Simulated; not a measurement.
# H4O4Pb4Br4, a composed functional: a self-consistent calculation at fixed positions

Program: an electronic-structure code (development build), plane waves with its own PAW datasets. The cell is strained, with displaced atoms. It was generated, and needn't be a real material.

## Input

Lengths are in Å, energies in eV and positions fractional. Keys for the starting density, mixing and convergence are left out.

```yaml
crystal:
  lattice:
    - [7.581362, -0.204595, -0.084019]
    - [-0.11317, 4.121153, 0.018276]
    - [-0.113923, 0.044799, 10.576563]
  atoms:
    - { symbol: H, position: [0.294684, 0.24979, 0.385236] }
    - { symbol: H, position: [0.202341, 0.750394, 0.885972] }
    - { symbol: H, position: [0.798838, 0.251272, 0.113521] }
    - { symbol: H, position: [0.703121, 0.745434, 0.615747] }
    - { symbol: O, position: [0.379672, 0.242442, 0.462881] }
    - { symbol: O, position: [0.119875, 0.753836, 0.961371] }
    - { symbol: O, position: [0.877742, 0.244017, 0.03716] }
    - { symbol: O, position: [0.619267, 0.75072, 0.539071] }
    - { symbol: Pb, position: [0.19171, 0.250548, 0.081499] }
    - { symbol: Pb, position: [0.307537, 0.754101, 0.584441] }
    - { symbol: Pb, position: [0.694619, 0.261582, 0.419621] }
    - { symbol: Pb, position: [0.805945, 0.748175, 0.916043] }
    - { symbol: Br, position: [0.052926, 0.750803, 0.318672] }
    - { symbol: Br, position: [0.447651, 0.244356, 0.818765] }
    - { symbol: Br, position: [0.554829, 0.750733, 0.17808] }
    - { symbol: Br, position: [0.939369, 0.249421, 0.679242] }
kpoints:
  mp_grid: { grid: [3, 5, 2], shift: [0.5, 0.0, 0.0] }
magnetization:
  spin_polarized: false
scf:
  occupations: { method: gaussian, width: 0.1554 }
  lower_state_search: "off"
hamiltonian:
  pseudopotentials: { kind: paw }
  xc: { exchange: r2scan, correlation: pbe }
basis:
  ecutwfc: 500
```

## Result

- Free energy: -61192.4239 eV per cell, -3824.5265 eV per atom (its zero depends on the PAW datasets)
- Energy extrapolated to zero smearing: -61192.4239 eV per cell
- Valence electrons: 112
- k-points at the start of the run: 16
- Spin: not polarised

Electrons near each atom are the smooth valence density's integral over a sphere (radii in Å: H 0.66, O 0.95, Pb 1.40, Br 1.40). The spheres may overlap, only waves up to 11 Å⁻¹ are summed, and the values aren't ionic charges.

| Atom | Electrons |
|---|---|
| H 1 | 0.89 |
| H 2 | 0.91 |
| H 3 | 0.93 |
| H 4 | 0.92 |
| O 5 | 5.78 |
| O 6 | 5.80 |
| O 7 | 5.80 |
| O 8 | 5.80 |
| Pb 9 | 11.74 |
| Pb 10 | 11.74 |
| Pb 11 | 11.73 |
| Pb 12 | 11.74 |
| Br 13 | 6.08 |
| Br 14 | 6.09 |
| Br 15 | 6.08 |
| Br 16 | 6.09 |

Long-wave Fourier components of the smooth valence density, as its integral over the cell times exp(-iG·r), in electrons:

| h k l | d, Å | Re | Im |
|---|---|---|---|
| 0 0 1 | 10.574 | 0.03 | 0.60 |
| 1 0 0 | 7.572 | -0.05 | 0.53 |
| 1 0 -1 | 6.220 | 21.8 | 0.23 |
| 1 0 1 | 6.095 | 21.2 | -0.55 |
| 0 0 2 | 5.287 | 28.6 | -0.38 |
| 1 0 -2 | 4.379 | 17.8 | -0.29 |
| 1 0 2 | 4.292 | -17.7 | 0.53 |
| 0 1 0 | 4.117 | 0.18 | 0.04 |
| 0 1 1 | 3.846 | -9.12 | 0.58 |
| 0 1 -1 | 3.826 | 9.88 | -0.28 |
| 2 0 0 | 3.786 | -15.7 | 0.19 |
| 1 -1 0 | 3.702 | -0.19 | -0.90 |
| 2 0 -1 | 3.589 | 14.6 | -0.17 |
| 2 0 1 | 3.540 | -14.2 | -0.84 |

This state isn't known to be the ground state.
